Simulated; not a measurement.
# Bi4Tb2Re2, PBE: a self-consistent calculation at fixed positions

Program: an electronic-structure code (development build), plane waves with its own PAW datasets. The cell is a known structure type with other elements put in, then strained and with its atoms displaced. It was generated, and needn't be a real material.

## Input

Lengths are in Å, energies in eV and positions fractional. Keys for the starting density, mixing and convergence are left out.

```yaml
crystal:
  lattice:
    - [4.520197, -0.02697, -0.005764]
    - [-0.02697, 4.583427, 0.005855]
    - [-0.012304, 0.012497, 9.856812]
  atoms:
    - { symbol: Bi, position: [0.244816, 0.244339, 0.82706] }
    - { symbol: Bi, position: [0.752512, 0.76041, 0.175548] }
    - { symbol: Tb, position: [0.736111, 0.765884, 0.766669] }
    - { symbol: Tb, position: [0.247977, 0.256075, 0.236099] }
    - { symbol: Bi, position: [0.747522, 0.235136, 0.500802] }
    - { symbol: Bi, position: [0.256237, 0.745772, 0.495173] }
    - { symbol: Re, position: [0.752542, 0.250624, 0.994479] }
    - { symbol: Re, position: [0.25204, 0.761337, 0.001648] }
kpoints:
  mp_grid: { grid: [4, 4, 2], shift: [0.5, 0.5, 0.0] }
magnetization:
  spin_polarized: true
scf:
  occupations: { method: fermi_dirac }
hamiltonian:
  pseudopotentials: { kind: paw }
  xc: pbe
basis:
  ecutwfc: 420
```

## Result

- Free energy: -91209.9532 eV per cell, -11401.2441 eV per atom (its zero depends on the PAW datasets)
- Energy extrapolated to zero smearing: -91209.7063 eV per cell
- Valence electrons: 128
- k-points at the start of the run: 16
- Spin: collinear
- Total spin moment of the cell: about 11.5 μB

Electrons near each atom are the smooth valence density's integral over a sphere (radii in Å: Bi 1.40, Tb 1.40, Re 1.40). The spheres may overlap, only waves up to 11 Å⁻¹ are summed, and the values aren't ionic charges. The spin moments are the program's own, from other spheres that don't overlap.

| Atom | Electrons | Spin moment, μB |
|---|---|---|
| Bi 1 | 13.06 | -0.01 |
| Bi 2 | 13.02 | -0.01 |
| Tb 3 | 16.76 | 5.80 |
| Tb 4 | 16.75 | 5.79 |
| Bi 5 | 12.88 | -0.03 |
| Bi 6 | 12.88 | -0.03 |
| Re 7 | 13.47 | -0.03 |
| Re 8 | 13.47 | -0.03 |

Long-wave Fourier components of the smooth valence density, as its integral over the cell times exp(-iG·r), in electrons:

| h k l | d, Å | Re | Im |
|---|---|---|---|
| 0 0 1 | 9.857 | 16.6 | -0.14 |
| 0 0 2 | 4.928 | 3.48 | 1.91 |
| 0 1 0 | 4.583 | 3.56 | -0.07 |
| 1 0 0 | 4.520 | -1.14 | -0.05 |
| 0 1 1 | 4.160 | -8.06 | 1.71 |
| 0 1 -1 | 4.152 | 9.31 | -1.65 |
| 1 0 -1 | 4.112 | 11.1 | 1.32 |
| 1 0 1 | 4.105 | -9.67 | -1.16 |
| 0 1 2 | 3.360 | 9.65 | 0.03 |
| 0 1 -2 | 3.352 | -9.74 | -0.17 |
| 1 0 -2 | 3.335 | -8.99 | 0.04 |
| 1 0 2 | 3.327 | 9.39 | -0.24 |
| 0 0 3 | 3.286 | -23.5 | 0.62 |
| 1 -1 0 | 3.237 | 6.39 | 4.13 |

This state isn't known to be the ground state. An open f shell has many self-consistent states, and a run often ends in a higher one.
